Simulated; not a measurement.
# Mg3Ce, PBE: a self-consistent calculation at fixed positions

Program: an electronic-structure code (development build), plane waves with its own PAW datasets. The cell is strained, with displaced atoms. It was generated, and needn't be a real material.

## Input

Lengths are in Å, energies in eV and positions fractional. Keys for the starting density, mixing and convergence are left out.

```yaml
crystal:
  lattice:
    - [-0.114194, 3.661974, 3.703478]
    - [3.719622, -0.137756, 3.72704]
    - [3.568183, 3.534098, 0.013683]
  atoms:
    - { symbol: Mg, position: [0.245704, 0.26184, 0.25338] }
    - { symbol: Mg, position: [0.748691, 0.745207, 0.767039] }
    - { symbol: Mg, position: [0.499208, 0.507415, 0.484838] }
    - { symbol: Ce, position: [0.998, 0.984594, 0.014654] }
kpoints:
  mp_grid: { grid: [4, 4, 4], shift: [0.5, 0.5, 0.5] }
magnetization:
  spin_polarized: false
scf:
  occupations: { method: fermi_dirac }
  lower_state_search: "off"
hamiltonian:
  pseudopotentials: { kind: paw }
  xc: pbe
basis:
  ecutwfc: 420
```

## Result

- Free energy: -12347.0866 eV per cell, -3086.7717 eV per atom (its zero depends on the PAW datasets)
- Energy extrapolated to zero smearing: -12346.9459 eV per cell
- Valence electrons: 42
- k-points at the start of the run: 32
- Spin: not polarised

Electrons near each atom are the smooth valence density's integral over a sphere (radii in Å: Mg 1.40, Ce 1.40). The spheres may overlap, only waves up to 11 Å⁻¹ are summed, and the values aren't ionic charges.

| Atom | Electrons |
|---|---|
| Mg 1 | 8.96 |
| Mg 2 | 8.97 |
| Mg 3 | 8.87 |
| Ce 4 | 9.39 |

Long-wave Fourier components of the smooth valence density, as its integral over the cell times exp(-iG·r), in electrons:

| h k l | d, Å | Re | Im |
|---|---|---|---|
| 0 1 0 | 4.383 | -1.77 | 1.13 |
| 1 0 0 | 4.346 | -0.77 | 0.05 |
| 1 1 1 | 4.168 | -1.12 | -0.31 |
| 0 0 1 | 4.148 | -0.45 | -1.46 |
| 1 1 0 | 3.708 | -1.65 | 0.43 |
| 0 1 1 | 3.694 | -1.59 | 1.75 |
| 1 0 1 | 3.660 | -1.71 | 1.01 |
| 1 -1 0 | 2.699 | 23.8 | 0.57 |
| 1 2 1 | 2.630 | 23.3 | -0.76 |
| 0 1 -1 | 2.608 | 23.1 | 0.26 |
| 1 0 -1 | 2.604 | 23.2 | 0.84 |
| 2 1 1 | 2.602 | 23.2 | -0.19 |
| 1 1 2 | 2.511 | 22.4 | -0.99 |
| 0 2 1 | 2.279 | -2.90 | 0.15 |

This state isn't known to be the ground state.
